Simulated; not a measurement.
# Cu4S2F10, r2SCAN: a self-consistent calculation at fixed positions

Program: an electronic-structure code (development build), plane waves with its own PAW datasets. The cell is a slab in vacuum. It was generated, and needn't be a real material.

## Input

Lengths are in Å, energies in eV and positions fractional. Keys for the starting density, mixing and convergence are left out.

```yaml
crystal:
  lattice:
    - [10.589257, 0.0, 0.0]
    - [-0.016954, -5.83916, 0.0]
    - [0.0, 0.0, 20.12562592]
  atoms:
    - { symbol: Cu, position: [0.752554, 0.255048, 0.52625252] }
    - { symbol: Cu, position: [0.947224, 0.943624, 0.43436263] }
    - { symbol: Cu, position: [0.646968, 0.725546, 0.47186719] }
    - { symbol: Cu, position: [0.86001, 0.770234, 0.57765289] }
    - { symbol: S, position: [0.407398, 0.998819, 0.53947201] }
    - { symbol: S, position: [0.105246, 0.489612, 0.50783062] }
    - { symbol: F, position: [0.501849, 0.191431, 0.53733092] }
    - { symbol: F, position: [0.009028, 0.289311, 0.51145271] }
    - { symbol: F, position: [0.200474, 0.484079, 0.5647077] }
    - { symbol: F, position: [0.313924, 0.00723, 0.47740876] }
    - { symbol: F, position: [0.800261, 0.945682, 0.49244504] }
    - { symbol: F, position: [0.708873, 0.554804, 0.55656764] }
    - { symbol: F, position: [0.717845, 0.396502, 0.42234711] }
    - { symbol: F, position: [0.035452, 0.727789, 0.50985888] }
    - { symbol: F, position: [0.182989, 0.498032, 0.4444992] }
    - { symbol: F, position: [0.483189, 0.773143, 0.53556211] }
kpoints:
  mp_grid: { grid: [2, 3, 1], shift: [0.5, 0.5, 0.0] }
magnetization:
  spin_polarized: false
scf:
  occupations: { method: fermi_dirac }
  lower_state_search: "off"
hamiltonian:
  pseudopotentials: { kind: paw }
  xc: r2scan
efield:
  axis: 3
  dipole_correction: true
basis:
  ecutwfc: 500
```

## Result

- Free energy: -36409.7410 eV per cell, -2275.6088 eV per atom (its zero depends on the PAW datasets)
- Energy extrapolated to zero smearing: -36409.6299 eV per cell
- Valence electrons: 158
- k-points at the start of the run: 3
- Spin: not polarised

Electrons near each atom are the smooth valence density's integral over a sphere (radii in Å: Cu 1.40, S 1.32, F 0.96). The spheres may overlap, only waves up to 11 Å⁻¹ are summed, and the values aren't ionic charges.

| Atom | Electrons |
|---|---|
| Cu 1 | 18.42 |
| Cu 2 | 18.22 |
| Cu 3 | 18.19 |
| Cu 4 | 18.20 |
| S 5 | 8.04 |
| S 6 | 9.27 |
| F 7 | 6.86 |
| F 8 | 6.86 |
| F 9 | 6.88 |
| F 10 | 6.79 |
| F 11 | 6.75 |
| F 12 | 6.73 |
| F 13 | 6.63 |
| F 14 | 6.87 |
| F 15 | 6.87 |
| F 16 | 6.85 |

Long-wave Fourier components of the smooth valence density, as its integral over the cell times exp(-iG·r), in electrons:

| h k l | d, Å | Re | Im |
|---|---|---|---|
| 0 0 1 | 20.126 | -149 | 5.00 |
| 1 0 0 | 10.589 | 19.2 | 45.9 |
| 0 0 2 | 10.063 | 126 | -8.96 |
| 1 0 1 | 9.371 | -19.6 | -45.1 |
| 1 0 -1 | 9.371 | -14.1 | -40.6 |
| 1 0 2 | 7.295 | 15.5 | 39.1 |
| 1 0 -2 | 7.295 | 5.43 | 30.2 |
| 0 0 3 | 6.708 | -92.2 | 11.2 |
| 0 1 0 | 5.839 | 4.29 | 22.6 |
| 1 0 3 | 5.667 | -8.33 | -29.7 |
| 1 0 -3 | 5.667 | 4.55 | -16.8 |
| 0 1 1 | 5.608 | -6.57 | -25.2 |
| 0 1 -1 | 5.608 | -2.16 | -15.5 |
| 2 0 0 | 5.295 | -15.2 | 3.11 |

This state isn't known to be the ground state.
